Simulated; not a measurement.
# Ag2S4BiAl, r2SCAN: a self-consistent calculation at fixed positions

Program: an electronic-structure code (development build), plane waves with its own PAW datasets. The cell is a crystal's, with a point defect. It was generated, and needn't be a real material.

## Input

Lengths are in Å, energies in eV and positions fractional. Keys for the starting density, mixing and convergence are left out.

```yaml
crystal:
  lattice:
    - [-0.032259, 6.089292, 0.041217]
    - [5.976105, -0.032259, -0.037815]
    - [3.00633, 2.991013, -5.381112]
  atoms:
    - { symbol: Ag, position: [0.000511, 0.007591, 0.001358] }
    - { symbol: Ag, position: [0.747381, 0.24034, 0.513783] }
    - { symbol: S, position: [0.376576, 0.409119, 0.741127] }
    - { symbol: S, position: [0.591159, 0.127385, 0.246952] }
    - { symbol: S, position: [0.862036, 0.83654, 0.755716] }
    - { symbol: S, position: [0.183441, 0.624145, 0.239032] }
    - { symbol: Bi, position: [0.494634, 0.494618, 0.999949] }
    - { symbol: Al, position: [0.236505, 0.765189, 0.509982] }
kpoints:
  mp_grid: { grid: [4, 4, 4], shift: [0.5, 0.5, 0.5] }
magnetization:
  spin_polarized: false
scf:
  occupations: { method: fermi_dirac }
  lower_state_search: "off"
hamiltonian:
  pseudopotentials: { kind: paw }
  xc: r2scan
basis:
  ecutwfc: 500
```

## Result

- Free energy: -31783.6905 eV per cell, -3972.9613 eV per atom (its zero depends on the PAW datasets)
- Energy extrapolated to zero smearing: -31783.6900 eV per cell
- Valence electrons: 80
- k-points at the start of the run: 32
- Spin: not polarised

Electrons near each atom are the smooth valence density's integral over a sphere (radii in Å: Ag 1.40, S 1.32, Bi 1.40, Al 1.40). The spheres may overlap, only waves up to 11 Å⁻¹ are summed, and the values aren't ionic charges.

| Atom | Electrons |
|---|---|
| Ag 1 | 17.93 |
| Ag 2 | 17.94 |
| S 3 | 5.45 |
| S 4 | 5.47 |
| S 5 | 5.49 |
| S 6 | 5.47 |
| Bi 7 | 13.19 |
| Al 8 | 1.95 |

Long-wave Fourier components of the smooth valence density, as its integral over the cell times exp(-iG·r), in electrons:

| h k l | d, Å | Re | Im |
|---|---|---|---|
| 0 0 1 | 5.382 | 10.5 | 1.38 |
| 1 0 0 | 5.331 | 2.25 | 12.9 |
| 1 0 1 | 5.269 | 1.93 | -13.6 |
| 0 1 1 | 5.253 | 3.56 | 12.5 |
| 0 1 0 | 5.197 | 4.31 | -14.6 |
| 1 -1 0 | 4.287 | 9.65 | 1.92 |
| 1 1 1 | 4.242 | 9.26 | -0.74 |
| 1 -1 -1 | 3.384 | 36.1 | -11.0 |
| 1 1 0 | 3.333 | 36.5 | 13.0 |
| 1 1 2 | 3.331 | 36.7 | -13.9 |
| 1 -1 1 | 3.323 | 36.2 | 10.9 |
| 1 0 -1 | 3.110 | 7.56 | -13.8 |
| 0 1 2 | 3.093 | 4.28 | -13.9 |
| 1 0 2 | 3.073 | 7.58 | 12.9 |

This state isn't known to be the ground state.
